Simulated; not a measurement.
# Rh3In3Dy3, a composed functional: a self-consistent calculation at fixed positions

Program: an electronic-structure code (development build), plane waves with its own PAW datasets. The cell is a crystal's, with a point defect. It was generated, and needn't be a real material.

## Input

Lengths are in Å, energies in eV and positions fractional. Keys for the starting density, mixing and convergence are left out.

```yaml
crystal:
  lattice:
    - [7.504284, 0.092532, -0.101515]
    - [-3.672007, 6.398972, -0.02123]
    - [-0.052742, -0.043187, 3.945175]
  atoms:
    - { symbol: Rh, position: [0.240109, 0.99986, 0.018583] }
    - { symbol: In, position: [0.735938, 0.743943, 0.98024] }
    - { symbol: In, position: [0.009604, 0.23908, 0.995664] }
    - { symbol: Rh, position: [0.996147, 0.99151, 0.499821] }
    - { symbol: In, position: [0.316972, 0.661316, 0.986299] }
    - { symbol: Rh, position: [0.671716, 0.340187, 0.017107] }
    - { symbol: Dy, position: [0.573039, 0.000143, 0.487188] }
    - { symbol: Dy, position: [0.41057, 0.407398, 0.517512] }
    - { symbol: Dy, position: [0.999205, 0.571686, 0.513016] }
kpoints:
  mp_grid: { grid: [3, 3, 5], shift: [0.0, 0.5, 0.0] }
magnetization:
  spin_polarized: false
scf:
  occupations: { method: fermi_dirac, width: 0.0878 }
  lower_state_search: standard
hamiltonian:
  pseudopotentials: { kind: paw }
  xc: { exchange: r2scan, correlation: pbe }
basis:
  ecutwfc: 500
```

## Result

- Free energy: -67918.6572 eV per cell, -7546.5175 eV per atom (its zero depends on the PAW datasets)
- Energy extrapolated to zero smearing: -67918.2805 eV per cell
- Valence electrons: 150
- k-points at the start of the run: 23
- Spin: not polarised

Electrons near each atom are the smooth valence density's integral over a sphere (radii in Å: Rh 1.40, In 1.40, Dy 1.40). The spheres may overlap, only waves up to 11 Å⁻¹ are summed, and the values aren't ionic charges.

| Atom | Electrons |
|---|---|
| Rh 1 | 16.15 |
| In 2 | 11.61 |
| In 3 | 11.66 |
| Rh 4 | 16.36 |
| In 5 | 11.82 |
| Rh 6 | 16.28 |
| Dy 7 | 17.81 |
| Dy 8 | 17.85 |
| Dy 9 | 17.87 |

Long-wave Fourier components of the smooth valence density, as the integral over the cell of the density times exp(-iG·r), in electrons:

| h k l | d, Å | Re | Im |
|---|---|---|---|
| 1 0 0 | 6.552 | 1.59 | -2.67 |
| 0 1 0 | 6.443 | 3.71 | -4.46 |
| 1 -1 0 | 6.415 | 1.10 | -8.17 |
| 0 0 1 | 3.943 | -3.86 | 0.95 |
| 1 1 0 | 3.767 | 6.06 | 4.35 |
| 2 -1 0 | 3.750 | 5.49 | -7.85 |
| 1 -2 0 | 3.689 | 10.1 | 6.14 |
| 1 0 -1 | 3.431 | -3.11 | -1.49 |
| 0 1 -1 | 3.396 | 1.52 | 2.47 |
| 1 -1 -1 | 3.377 | 1.00 | -8.55 |
| 1 -1 1 | 3.342 | -3.71 | -3.19 |
| 0 1 1 | 3.332 | -2.76 | -6.46 |
| 1 0 1 | 3.329 | -1.69 | 0.88 |
| 2 0 0 | 3.276 | 15.5 | -5.08 |

This state isn't known to be the ground state. Spin polarisation was switched off, and a magnetic state may lie much lower.
